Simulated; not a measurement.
# SrSiHHg, revPBE0: a self-consistent calculation at fixed positions

Program: an electronic-structure code (development build), plane waves with its own PAW datasets. The cell is a known structure type with other elements put in, at an estimated volume. It was generated, and needn't be a real material.

## Input

Lengths are in Å, energies in eV and positions fractional. Keys for the starting density, mixing and convergence are left out.

```yaml
crystal:
  lattice:
    - [2.202058, 3.814076, 0.0]
    - [-2.202058, 3.814076, 0.0]
    - [0.0, 0.0, 5.260522]
  atoms:
    - { symbol: Sr, position: [0.0, 0.0, 0.0] }
    - { symbol: Si, position: [0.6667, 0.6666, 0.5494] }
    - { symbol: H, position: [0.6667, 0.6666, 0.9031] }
    - { symbol: Hg, position: [0.3333, 0.3334, 0.4444] }
kpoints:
  mp_grid: { grid: [3, 3, 2], shift: [0, 0, 0] }
magnetization:
  spin_polarized: false
scf:
  occupations: { method: fermi_dirac }
hamiltonian:
  pseudopotentials: { kind: paw }
  xc: revpbe0
basis:
  ecutwfc: 420
```

## Result

The hybrid ran on the mesh above. Its free energy and density were then corrected to a 5×5×4 mesh, by adding the change that a revPBE run showed between the two meshes.

- Free energy: -18026.3946 eV per cell, -4506.5986 eV per atom (its zero depends on the PAW datasets)
- Valence electrons: 35
- k-points at the start of the run: 8
- Spin: not polarised

Electrons near each atom are the smooth valence density's integral over a sphere (radii in Å: Sr 1.40, Si 1.40, H 0.66, Hg 1.40). The spheres may overlap, only waves up to 11 Å⁻¹ are summed, and the values aren't ionic charges.

| Atom | Electrons |
|---|---|
| Sr 1 | 7.97 |
| Si 2 | 3.20 |
| H 3 | 0.63 |
| Hg 4 | 18.73 |

Long-wave Fourier components of the smooth valence density, as its integral over the cell times exp(-iG·r), in electrons:

| h k l | d, Å | Re | Im |
|---|---|---|---|
| 0 0 1 | 5.261 | -10.4 | -4.53 |
| 0 1 0 | 3.814 | -2.85 | -10.5 |
| 1 1 0 | 3.814 | -2.84 | 10.5 |
| 1 0 0 | 3.814 | -2.84 | -10.5 |
| 0 1 1 | 3.088 | 6.50 | 11.8 |
| 0 1 -1 | 3.088 | 15.4 | 8.17 |
| 1 1 1 | 3.088 | 15.4 | -8.18 |
| 1 1 -1 | 3.088 | 6.50 | -11.8 |
| 1 0 1 | 3.088 | 6.50 | 11.8 |
| 1 0 -1 | 3.088 | 15.4 | 8.18 |
| 0 0 2 | 2.630 | 13.1 | 7.30 |
| 1 2 0 | 2.202 | 12.4 | -0.01 |
| 1 -1 0 | 2.202 | 12.4 | 0.01 |
| 2 1 0 | 2.202 | 12.4 | 0.00 |

This state isn't known to be the ground state.
